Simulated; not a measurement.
# Li2Ho2C4, PBE: a self-consistent calculation at fixed positions

Program: an electronic-structure code (development build), plane waves with its own PAW datasets. The cell is a known structure type with other elements put in, at an estimated volume. It was generated, and needn't be a real material.

## Input

Lengths are in Å, energies in eV and positions fractional. Keys for the starting density, mixing and convergence are left out.

```yaml
crystal:
  lattice:
    - [0.0, 4.3766696, 0.0]
    - [4.3766696, 0.0, 0.0]
    - [2.1883348, 2.1883348, -5.50415439]
  atoms:
    - { symbol: Li, position: [0.625, 0.375, 0.25] }
    - { symbol: Li, position: [0.375, 0.625, 0.75] }
    - { symbol: Ho, position: [0.875, 0.125, 0.75] }
    - { symbol: Ho, position: [0.125, 0.875, 0.25] }
    - { symbol: C, position: [0.33425, 0.08425, 0.8315] }
    - { symbol: C, position: [0.08425, 0.33425, 0.3315] }
    - { symbol: C, position: [0.66575, 0.91575, 0.1685] }
    - { symbol: C, position: [0.91575, 0.66575, 0.6685] }
kpoints:
  mp_grid: { grid: [5, 5, 3], shift: [0.5, 0.5, 0.0] }
magnetization:
  spin_polarized: true
scf:
  occupations: { method: fermi_dirac }
hamiltonian:
  pseudopotentials: { kind: paw }
  xc: pbe
basis:
  ecutwfc: 420
```

## Result

- Free energy: -24044.1295 eV per cell, -3005.5162 eV per atom (its zero depends on the PAW datasets)
- Energy extrapolated to zero smearing: -24044.0025 eV per cell
- Valence electrons: 64
- k-points at the start of the run: 24
- Spin: collinear
- Total spin moment of the cell: about 6.3 μB

Electrons near each atom are the smooth valence density's integral over a sphere (radii in Å: Li 1.40, Ho 1.40, C 1.06). The spheres may overlap, only waves up to 11 Å⁻¹ are summed, and the values aren't ionic charges. The spin moments are the program's own, from other spheres that don't overlap.

| Atom | Electrons | Spin moment, μB |
|---|---|---|
| Li 1 | 3.04 | -0.01 |
| Li 2 | 3.04 | -0.01 |
| Ho 3 | 19.47 | 3.76 |
| Ho 4 | 19.47 | 3.76 |
| C 5 | 3.57 | -0.25 |
| C 6 | 3.57 | -0.25 |
| C 7 | 3.57 | -0.25 |
| C 8 | 3.57 | -0.25 |

Long-wave Fourier components of the smooth valence density, as its integral over the cell times exp(-iG·r), in electrons:

| h k l | d, Å | Re | Im |
|---|---|---|---|
| 0 1 0 | 4.067 | 21.8 | 0.00 |
| 0 1 1 | 4.067 | 21.8 | 0.00 |
| 1 0 0 | 4.067 | 21.8 | 0.00 |
| 1 0 1 | 4.067 | -21.8 | 0.00 |
| 0 1 2 | 2.812 | -11.3 | 0.00 |
| 0 1 -1 | 2.812 | -11.3 | 0.00 |
| 1 0 2 | 2.812 | -11.3 | 0.00 |
| 1 0 -1 | 2.812 | 11.3 | 0.00 |
| 0 0 2 | 2.752 | -33.3 | 0.00 |
| 1 1 0 | 2.698 | 21.3 | 0.00 |
| 1 1 2 | 2.698 | -21.3 | 0.00 |
| 1 -1 1 | 2.698 | -21.3 | 0.00 |
| 1 -1 -1 | 2.698 | 21.3 | 0.00 |
| 0 2 1 | 2.188 | 29.2 | 0.00 |

This state isn't known to be the ground state. An open f shell has many self-consistent states, and a run often ends in a higher one.
